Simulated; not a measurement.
# Pt4Sb8, r2SCAN: a self-consistent calculation at fixed positions

Program: an electronic-structure code (development build), plane waves with its own PAW datasets. The cell is a known structure type with other elements put in, then strained and with its atoms displaced. It was generated, and needn't be a real material.

## Input

Lengths are in Å, energies in eV and positions fractional. Keys for the starting density, mixing and convergence are left out.

```yaml
crystal:
  lattice:
    - [6.522788, -0.172592, -0.095092]
    - [-0.172592, 6.52791, -0.330851]
    - [-0.095092, -0.330851, 6.621055]
  atoms:
    - { symbol: Pt, position: [0.986962, 0.043685, 0.973154] }
    - { symbol: Pt, position: [0.485603, 0.012261, 0.514678] }
    - { symbol: Pt, position: [0.467927, 0.506993, 0.014463] }
    - { symbol: Pt, position: [0.041648, 0.493227, 0.486924] }
    - { symbol: Sb, position: [0.371212, 0.427545, 0.368925] }
    - { symbol: Sb, position: [0.088323, 0.663042, 0.856511] }
    - { symbol: Sb, position: [0.875063, 0.109929, 0.604354] }
    - { symbol: Sb, position: [0.609622, 0.874865, 0.174199] }
    - { symbol: Sb, position: [0.597592, 0.648189, 0.638927] }
    - { symbol: Sb, position: [0.890542, 0.399323, 0.100764] }
    - { symbol: Sb, position: [0.061202, 0.883854, 0.367623] }
    - { symbol: Sb, position: [0.361025, 0.092123, 0.886513] }
kpoints:
  mp_grid: { grid: [3, 3, 3], shift: [0.5, 0.0, 0.5] }
magnetization:
  spin_polarized: false
scf:
  occupations: { method: fermi_dirac }
  lower_state_search: "off"
hamiltonian:
  pseudopotentials: { kind: paw }
  xc: r2scan
basis:
  ecutwfc: 500
```

## Result

- Free energy: -102141.8251 eV per cell, -8511.8188 eV per atom (its zero depends on the PAW datasets)
- Energy extrapolated to zero smearing: -102141.7690 eV per cell
- Valence electrons: 192
- k-points at the start of the run: 14
- Spin: not polarised

Electrons near each atom are the smooth valence density's integral over a sphere (radii in Å: Pt 1.40, Sb 1.40). The spheres may overlap, only waves up to 11 Å⁻¹ are summed, and the values aren't ionic charges.

| Atom | Electrons |
|---|---|
| Pt 1 | 17.22 |
| Pt 2 | 17.13 |
| Pt 3 | 17.03 |
| Pt 4 | 17.23 |
| Sb 5 | 13.41 |
| Sb 6 | 13.19 |
| Sb 7 | 13.33 |
| Sb 8 | 13.18 |
| Sb 9 | 13.16 |
| Sb 10 | 13.18 |
| Sb 11 | 13.25 |
| Sb 12 | 13.17 |

Long-wave Fourier components of the smooth valence density, as its integral over the cell times exp(-iG·r), in electrons:

| h k l | d, Å | Re | Im |
|---|---|---|---|
| 0 0 1 | 6.593 | -2.08 | -0.41 |
| 1 0 0 | 6.513 | 4.09 | -5.44 |
| 0 1 0 | 6.496 | 2.46 | 5.06 |
| 0 1 -1 | 4.882 | -1.98 | -11.4 |
| 1 -1 0 | 4.732 | 3.27 | 13.5 |
| 1 0 -1 | 4.712 | 0.54 | -2.46 |
| 1 0 1 | 4.559 | 3.23 | 2.37 |
| 1 1 0 | 4.478 | 0.69 | 2.77 |
| 0 1 1 | 4.409 | -2.41 | 3.53 |
| 1 -1 1 | 3.939 | 24.0 | -9.96 |
| 1 1 -1 | 3.875 | 14.6 | -13.0 |
| 1 -1 -1 | 3.756 | 10.9 | -4.35 |
| 1 1 1 | 3.554 | 23.4 | -8.32 |
| 0 0 2 | 3.297 | 41.8 | 3.76 |

This state isn't known to be the ground state.
